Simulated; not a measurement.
# Cu2Ti2S4, a composed functional: a self-consistent calculation at fixed positions

Program: an electronic-structure code (development build), plane waves with its own PAW datasets. The cell is a known structure type with other elements put in, at an estimated volume. It was generated, and needn't be a real material.

## Input

Lengths are in Å, energies in eV and positions fractional. Keys for the starting density, mixing and convergence are left out.

```yaml
crystal:
  lattice:
    - [0.0, 5.4001392, 0.0]
    - [5.4001392, 0.0, 0.0]
    - [2.7000696, 2.7000696, -5.31934117]
  atoms:
    - { symbol: Cu, position: [0.0, 0.0, 0.0] }
    - { symbol: Cu, position: [0.75, 0.25, 0.5] }
    - { symbol: Ti, position: [0.5, 0.5, 0.0] }
    - { symbol: Ti, position: [0.25, 0.75, 0.5] }
    - { symbol: S, position: [0.375, 0.3854, 0.75] }
    - { symbol: S, position: [0.6146, 0.125, 0.25] }
    - { symbol: S, position: [0.875, 0.8646, 0.75] }
    - { symbol: S, position: [0.1354, 0.625, 0.25] }
kpoints:
  mp_grid: { grid: [4, 4, 4], shift: [0.0, 0.0, 0.0] }
magnetization:
  spin_polarized: false
scf:
  occupations: { method: cold, width: 0.0931 }
  lower_state_search: "off"
hamiltonian:
  pseudopotentials: { kind: paw }
  xc:
    exchange: { pbe: { weight: 1.0, kappa: 1.239, mu: 0.2789 } }
    correlation: { pbe: { weight: 1.0, beta: 0.0582 } }
basis:
  ecutwfc: 420
```

## Result

- Free energy: -22037.0262 eV per cell, -2754.6283 eV per atom (its zero depends on the PAW datasets)
- Energy extrapolated to zero smearing: -22037.0224 eV per cell
- Valence electrons: 86
- k-points at the start of the run: 13
- Spin: not polarised

Electrons near each atom are the smooth valence density's integral over a sphere (radii in Å: Cu 1.40, Ti 1.40, S 1.32). The spheres may overlap, only waves up to 11 Å⁻¹ are summed, and the values aren't ionic charges.

| Atom | Electrons |
|---|---|
| Cu 1 | 18.59 |
| Cu 2 | 18.59 |
| Ti 3 | 11.22 |
| Ti 4 | 11.22 |
| S 5 | 5.59 |
| S 6 | 5.59 |
| S 7 | 5.59 |
| S 8 | 5.59 |

Long-wave Fourier components of the smooth valence density, as its integral over the cell times exp(-iG·r), in electrons:

| h k l | d, Å | Re | Im |
|---|---|---|---|
| 0 1 0 | 4.815 | 6.96 | -6.96 |
| 0 1 1 | 4.815 | 6.96 | 6.96 |
| 1 0 0 | 4.815 | 6.96 | 6.96 |
| 1 0 1 | 4.815 | 6.96 | -6.96 |
| 1 1 0 | 3.102 | 44.5 | 11.3 |
| 1 1 2 | 3.102 | 44.5 | -11.3 |
| 1 -1 1 | 3.102 | 44.5 | 11.3 |
| 1 -1 -1 | 3.102 | 44.5 | -11.3 |
| 0 1 2 | 2.964 | 7.53 | -7.53 |
| 0 1 -1 | 2.964 | 7.53 | 7.53 |
| 1 0 2 | 2.964 | 7.53 | 7.53 |
| 1 0 -1 | 2.964 | 7.53 | -7.53 |
| 0 2 1 | 2.700 | 32.5 | 0.00 |
| 2 0 1 | 2.700 | 32.5 | 0.00 |

This state isn't known to be the ground state.
